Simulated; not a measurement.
# In4Co4B4, PBEsol: a self-consistent calculation at fixed positions

Program: an electronic-structure code (development build), plane waves with its own PAW datasets. The cell is a known structure type with other elements put in, at an estimated volume. It was generated, and needn't be a real material.

## Input

Lengths are in Å, energies in eV and positions fractional. Keys for the starting density, mixing and convergence are left out.

```yaml
crystal:
  lattice:
    - [6.072889, 0.0, 0.0]
    - [0.0, 3.668459, 0.0]
    - [0.0, 0.0, 6.99337]
  atoms:
    - { symbol: In, position: [0.025, 0.25, 0.82161] }
    - { symbol: In, position: [0.475, 0.75, 0.32161] }
    - { symbol: In, position: [0.525, 0.25, 0.67839] }
    - { symbol: In, position: [0.975, 0.75, 0.17839] }
    - { symbol: Co, position: [0.14461, 0.25, 0.4399] }
    - { symbol: Co, position: [0.35539, 0.75, 0.9399] }
    - { symbol: Co, position: [0.64461, 0.25, 0.0601] }
    - { symbol: Co, position: [0.85539, 0.75, 0.5601] }
    - { symbol: B, position: [0.2666, 0.25, 0.1243] }
    - { symbol: B, position: [0.2334, 0.75, 0.6243] }
    - { symbol: B, position: [0.7666, 0.25, 0.3757] }
    - { symbol: B, position: [0.7334, 0.75, 0.8757] }
kpoints:
  mp_grid: { grid: [3, 5, 3], shift: [0.0, 0.0, 0.0] }
magnetization:
  spin_polarized: false
scf:
  occupations: { method: fermi_dirac }
  lower_state_search: "off"
hamiltonian:
  pseudopotentials: { kind: paw }
  xc: pbesol
basis:
  ecutwfc: 420
```

## Result

- Free energy: -43080.0785 eV per cell, -3590.0065 eV per atom (its zero depends on the PAW datasets)
- Energy extrapolated to zero smearing: -43079.9540 eV per cell
- Valence electrons: 132
- k-points at the start of the run: 12
- Spin: not polarised

Electrons near each atom are the smooth valence density's integral over a sphere (radii in Å: In 1.40, Co 1.39, B 1.15). The spheres may overlap, only waves up to 11 Å⁻¹ are summed, and the values aren't ionic charges.

| Atom | Electrons |
|---|---|
| In 1 | 11.57 |
| In 2 | 11.57 |
| In 3 | 11.57 |
| In 4 | 11.57 |
| Co 5 | 16.82 |
| Co 6 | 16.82 |
| Co 7 | 16.82 |
| Co 8 | 16.82 |
| B 9 | 2.58 |
| B 10 | 2.58 |
| B 11 | 2.58 |
| B 12 | 2.58 |

Long-wave Fourier components of the smooth valence density, as its integral over the cell times exp(-iG·r), in electrons:

| h k l | d, Å | Re | Im |
|---|---|---|---|
| 1 0 1 | 4.585 | -17.3 | 0.00 |
| 1 0 -1 | 4.585 | -17.3 | 0.00 |
| 0 0 2 | 3.497 | 18.3 | 0.00 |
| 0 1 1 | 3.249 | 5.38 | 0.00 |
| 0 1 -1 | 3.249 | -5.38 | 0.00 |
| 2 0 0 | 3.036 | 11.2 | 0.00 |
| 1 0 2 | 3.030 | 25.8 | 0.00 |
| 1 0 -2 | 3.030 | -25.8 | 0.00 |
| 1 1 1 | 2.865 | 30.7 | 0.00 |
| 1 1 -1 | 2.865 | 30.7 | 0.00 |
| 1 -1 1 | 2.865 | -30.7 | 0.00 |
| 1 -1 -1 | 2.865 | -30.7 | 0.00 |
| 2 0 1 | 2.785 | -8.85 | 0.00 |
| 2 0 -1 | 2.785 | 8.85 | 0.00 |

This state isn't known to be the ground state.
